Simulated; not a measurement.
# Cu4Si2Mg2S8, PBE: a self-consistent calculation at fixed positions

Program: an electronic-structure code (development build), plane waves with its own PAW datasets. The cell is strained, with displaced atoms. It was generated, and needn't be a real material.

## Input

Lengths are in Å, energies in eV and positions fractional. Keys for the starting density, mixing and convergence are left out.

```yaml
crystal:
  lattice:
    - [7.636927, 0.009546, -0.065754]
    - [0.008138, 6.526602, -0.045871]
    - [-0.053722, -0.043957, 6.078915]
  atoms:
    - { symbol: Cu, position: [0.21933, 0.165064, 0.458468] }
    - { symbol: Cu, position: [0.227322, 0.864519, 0.009207] }
    - { symbol: Cu, position: [0.752008, 0.181109, 0.491585] }
    - { symbol: Cu, position: [0.74025, 0.793782, 0.969418] }
    - { symbol: Si, position: [0.980805, 0.288057, 0.976568] }
    - { symbol: Si, position: [0.487115, 0.658037, 0.457592] }
    - { symbol: Mg, position: [0.989572, 0.664815, 0.553126] }
    - { symbol: Mg, position: [0.510658, 0.354762, 0.984223] }
    - { symbol: S, position: [0.218461, 0.168645, 0.127354] }
    - { symbol: S, position: [0.291898, 0.827415, 0.620076] }
    - { symbol: S, position: [0.73881, 0.169167, 0.166816] }
    - { symbol: S, position: [0.709692, 0.8314, 0.633207] }
    - { symbol: S, position: [0.985406, 0.321531, 0.615781] }
    - { symbol: S, position: [0.49238, 0.706855, 0.144086] }
    - { symbol: S, position: [0.973012, 0.631052, 0.080978] }
    - { symbol: S, position: [0.487357, 0.358651, 0.599607] }
kpoints:
  mp_grid: { grid: [3, 3, 3], shift: [0.5, 0.5, 0.5] }
magnetization:
  spin_polarized: false
scf:
  occupations: { method: fermi_dirac }
  lower_state_search: "off"
hamiltonian:
  pseudopotentials: { kind: paw }
  xc: pbe
basis:
  ecutwfc: 420
```

## Result

- Free energy: -38844.7044 eV per cell, -2427.7940 eV per atom (its zero depends on the PAW datasets)
- Energy extrapolated to zero smearing: -38844.7042 eV per cell
- Valence electrons: 152
- k-points at the start of the run: 14
- Spin: not polarised

Electrons near each atom are the smooth valence density's integral over a sphere (radii in Å: Cu 1.40, Si 1.40, Mg 1.40, S 1.32). The spheres may overlap, only waves up to 11 Å⁻¹ are summed, and the values aren't ionic charges.

| Atom | Electrons |
|---|---|
| Cu 1 | 18.88 |
| Cu 2 | 18.69 |
| Cu 3 | 19.15 |
| Cu 4 | 19.00 |
| Si 5 | 3.58 |
| Si 6 | 4.27 |
| Mg 7 | 9.04 |
| Mg 8 | 9.07 |
| S 9 | 5.82 |
| S 10 | 5.52 |
| S 11 | 5.67 |
| S 12 | 5.62 |
| S 13 | 5.67 |
| S 14 | 5.72 |
| S 15 | 5.45 |
| S 16 | 5.52 |

Long-wave Fourier components of the smooth valence density, as its integral over the cell times exp(-iG·r), in electrons:

| h k l | d, Å | Re | Im |
|---|---|---|---|
| 1 0 0 | 7.636 | 3.03 | 2.67 |
| 0 1 0 | 6.526 | 20.3 | -0.48 |
| 0 0 1 | 6.078 | -0.57 | -0.60 |
| 1 1 0 | 4.967 | 0.52 | -5.44 |
| 1 -1 0 | 4.955 | 5.20 | -12.0 |
| 1 0 -1 | 4.796 | -2.93 | -1.88 |
| 1 0 1 | 4.715 | -17.5 | 0.73 |
| 0 1 -1 | 4.480 | 9.46 | 46.3 |
| 0 1 1 | 4.417 | -9.92 | 36.5 |
| 1 1 -1 | 3.888 | 7.01 | 1.59 |
| 1 -1 -1 | 3.842 | 9.89 | -10.0 |
| 1 -1 1 | 3.840 | 10.6 | -10.4 |
| 2 0 0 | 3.818 | -42.4 | -10.5 |
| 1 1 1 | 3.805 | -5.86 | -5.10 |

This state isn't known to be the ground state.
